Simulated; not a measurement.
# Cl4Be2, r2SCAN: a self-consistent calculation at fixed positions

Program: an electronic-structure code (development build), plane waves with its own PAW datasets. The cell is a known structure type with other elements put in, then strained and with its atoms displaced. It was generated, and needn't be a real material.

## Input

Lengths are in Å, energies in eV and positions fractional. Keys for the starting density, mixing and convergence are left out.

```yaml
crystal:
  lattice:
    - [-0.028361, 0.095291, 5.091427]
    - [5.265137, -0.118415, -0.028314]
    - [2.535547, 4.675509, -2.470532]
  atoms:
    - { symbol: Cl, position: [0.130725, 0.129843, 0.218331] }
    - { symbol: Cl, position: [0.876899, 0.925963, 0.732465] }
    - { symbol: Cl, position: [0.360968, 0.343783, 0.772005] }
    - { symbol: Cl, position: [0.623549, 0.666665, 0.237592] }
    - { symbol: Be, position: [0.237475, 0.969691, 0.008143] }
    - { symbol: Be, position: [0.751844, 0.01841, 0.991272] }
kpoints:
  mp_grid: { grid: [4, 4, 4], shift: [0.5, 0.0, 0.0] }
magnetization:
  spin_polarized: false
scf:
  occupations: { method: gaussian, width: 0.0625 }
  lower_state_search: "off"
hamiltonian:
  pseudopotentials: { kind: paw }
  xc: r2scan
basis:
  ecutwfc: 500
```

## Result

- Free energy: -4530.0584 eV per cell, -755.0097 eV per atom (its zero depends on the PAW datasets)
- Energy extrapolated to zero smearing: -4530.0584 eV per cell
- Valence electrons: 32
- k-points at the start of the run: 32
- Spin: not polarised

Electrons near each atom are the smooth valence density's integral over a sphere (radii in Å: Cl 1.28, Be 1.31). The spheres may overlap, only waves up to 11 Å⁻¹ are summed, and the values aren't ionic charges.

| Atom | Electrons |
|---|---|
| Cl 1 | 6.32 |
| Cl 2 | 6.32 |
| Cl 3 | 6.27 |
| Cl 4 | 6.28 |
| Be 5 | 2.53 |
| Be 6 | 2.15 |

Long-wave Fourier components of the smooth valence density, as the integral over the cell of the density times exp(-iG·r), in electrons:

| h k l | d, Å | Re | Im |
|---|---|---|---|
| 0 0 1 | 4.776 | 3.82 | 0.10 |
| 0 1 0 | 4.699 | 4.80 | -1.25 |
| 1 0 0 | 4.562 | 0.28 | -0.56 |
| 0 1 1 | 4.522 | 4.33 | -0.36 |
| 1 0 -1 | 4.424 | -0.53 | -2.00 |
| 1 -1 -1 | 3.675 | 1.00 | -0.14 |
| 1 1 0 | 3.640 | -0.90 | -0.31 |
| 1 -1 0 | 2.999 | 13.7 | 1.55 |
| 1 1 -1 | 2.902 | 12.6 | -2.02 |
| 1 1 1 | 2.888 | -13.0 | 0.36 |
| 1 -1 -2 | 2.834 | -12.5 | 0.05 |
| 0 1 -1 | 2.780 | -1.26 | -1.21 |
| 1 0 1 | 2.745 | -0.11 | -0.43 |
| 0 1 2 | 2.671 | -0.43 | -1.02 |

This state isn't known to be the ground state.
